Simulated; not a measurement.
# Bi2Ni2O6, r2SCAN: a self-consistent calculation at fixed positions

Program: an electronic-structure code (development build), plane waves with its own PAW datasets. The cell is a known structure type with other elements put in, at an estimated volume. It was generated, and needn't be a real material. It carries a charge of -2 e.

## Input

Lengths are in Å, energies in eV and positions fractional. Keys for the starting density, mixing and convergence are left out.

```yaml
crystal:
  lattice:
    - [5.50451434, 0.0, 0.0]
    - [-2.75225717, 4.76705029, 0.0]
    - [-2.75225717, 1.58901346, 4.55606729]
  atoms:
    - { symbol: Bi, position: [0.0, 0.0, 0.0] }
    - { symbol: Bi, position: [0.5, 0.5, 0.5] }
    - { symbol: Ni, position: [0.2205, 0.7795, 0.6615] }
    - { symbol: Ni, position: [0.7205, 0.2795, 0.1615] }
    - { symbol: O, position: [0.3974, 0.067, 0.8548] }
    - { symbol: O, position: [0.933, 0.4756, 0.8548] }
    - { symbol: O, position: [0.5244, 0.6026, 0.8548] }
    - { symbol: O, position: [0.433, 0.1026, 0.3548] }
    - { symbol: O, position: [0.0244, 0.567, 0.3548] }
    - { symbol: O, position: [0.8974, 0.9756, 0.3548] }
kpoints:
  mp_grid: { grid: [4, 4, 4], shift: [0.0, 0.0, 0.0] }
magnetization:
  spin_polarized: false
scf:
  occupations: { method: cold, width: 0.0137 }
  lower_state_search: "off"
hamiltonian:
  pseudopotentials: { kind: paw }
  xc: r2scan
total_charge: -2
basis:
  ecutwfc: 500
```

## Result

- Free energy: -39894.1727 eV per cell, -3989.4173 eV per atom (its zero depends on the PAW datasets)
- Energy extrapolated to zero smearing: -39894.1726 eV per cell
- Valence electrons: 104
- k-points at the start of the run: 13
- Spin: not polarised

Electrons near each atom are the smooth valence density's integral over a sphere (radii in Å: Bi 1.40, Ni 1.38, O 0.95). The spheres may overlap, only waves up to 11 Å⁻¹ are summed, and the values aren't ionic charges.

| Atom | Electrons |
|---|---|
| Bi 1 | 12.85 |
| Bi 2 | 12.85 |
| Ni 3 | 18.42 |
| Ni 4 | 18.42 |
| O 5 | 5.76 |
| O 6 | 5.76 |
| O 7 | 5.76 |
| O 8 | 5.76 |
| O 9 | 5.76 |
| O 10 | 5.76 |

Long-wave Fourier components of the smooth valence density, as the integral over the cell of the density times exp(-iG·r), in electrons:

| h k l | d, Å | Re | Im |
|---|---|---|---|
| 0 1 1 | 3.910 | -14.2 | -17.7 |
| 1 0 -1 | 3.910 | -14.2 | 17.7 |
| 1 -1 0 | 3.910 | -14.2 | -17.7 |
| 0 1 -1 | 2.777 | 29.4 | -11.7 |
| 1 0 1 | 2.777 | 29.4 | 11.7 |
| 1 -1 -2 | 2.777 | 29.4 | -11.7 |
| 1 1 0 | 2.752 | 30.8 | 0.00 |
| 1 -2 -1 | 2.752 | 30.8 | 0.00 |
| 2 -1 -1 | 2.752 | 30.8 | 0.00 |
| 1 1 1 | 2.356 | 8.75 | -6.71 |
| 1 1 -1 | 2.356 | -8.75 | -6.71 |
| 1 -2 0 | 2.356 | 8.75 | -6.71 |
| 1 -2 -2 | 2.356 | -8.75 | -6.71 |
| 2 -1 0 | 2.356 | -8.75 | 6.71 |

This state isn't known to be the ground state. Spin polarisation was switched off, and a magnetic state may lie much lower.
